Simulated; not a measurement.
# ZrSi2Cd2, r2SCAN: a self-consistent calculation at fixed positions

Program: an electronic-structure code (development build), plane waves with its own PAW datasets. The cell is a known structure type with other elements put in, at an estimated volume. It was generated, and needn't be a real material.

## Input

Lengths are in Å, energies in eV and positions fractional. Keys for the starting density, mixing and convergence are left out.

```yaml
crystal:
  lattice:
    - [0.0, 4.298608, 0.0]
    - [4.298608, 0.0, 0.0]
    - [2.149304, 2.149304, -5.481668]
  atoms:
    - { symbol: Zr, position: [0.0, 0.0, 0.0] }
    - { symbol: Si, position: [0.391, 0.391, 0.218] }
    - { symbol: Si, position: [0.609, 0.609, 0.782] }
    - { symbol: Cd, position: [0.75, 0.25, 0.5] }
    - { symbol: Cd, position: [0.25, 0.75, 0.5] }
kpoints:
  mp_grid: { grid: [5, 5, 4], shift: [0.5, 0.5, 0.0] }
magnetization:
  spin_polarized: false
scf:
  occupations: { method: fermi_dirac, width: 0.0792 }
  lower_state_search: "off"
hamiltonian:
  pseudopotentials: { kind: paw }
  xc: r2scan
basis:
  ecutwfc: 500
```

## Result

- Free energy: -22008.1751 eV per cell, -4401.6350 eV per atom (its zero depends on the PAW datasets)
- Energy extrapolated to zero smearing: -22008.1478 eV per cell
- Valence electrons: 60
- k-points at the start of the run: 33
- Spin: not polarised

Electrons near each atom are the smooth valence density's integral over a sphere (radii in Å: Zr 1.40, Si 1.40, Cd 1.40). The spheres may overlap, only waves up to 11 Å⁻¹ are summed, and the values aren't ionic charges.

| Atom | Electrons |
|---|---|
| Zr 1 | 9.72 |
| Si 2 | 3.41 |
| Si 3 | 3.41 |
| Cd 4 | 18.94 |
| Cd 5 | 18.94 |

Long-wave Fourier components of the smooth valence density, as its integral over the cell times exp(-iG·r), in electrons:

| h k l | d, Å | Re | Im |
|---|---|---|---|
| 0 0 1 | 5.482 | -24.5 | 0.00 |
| 0 1 0 | 4.002 | 4.61 | 0.00 |
| 0 1 1 | 4.002 | 4.61 | 0.00 |
| 1 0 0 | 4.002 | 4.61 | 0.00 |
| 1 0 1 | 4.002 | 4.61 | 0.00 |
| 1 1 1 | 3.040 | -19.0 | 0.00 |
| 1 -1 0 | 3.040 | -19.0 | 0.00 |
| 0 1 2 | 2.784 | 6.05 | 0.00 |
| 0 1 -1 | 2.784 | 6.05 | 0.00 |
| 1 0 2 | 2.784 | 6.05 | 0.00 |
| 1 0 -1 | 2.784 | 6.05 | 0.00 |
| 0 0 2 | 2.741 | 28.8 | 0.00 |
| 1 1 0 | 2.658 | 29.9 | 0.00 |
| 1 1 2 | 2.658 | 29.9 | 0.00 |

This state isn't known to be the ground state.
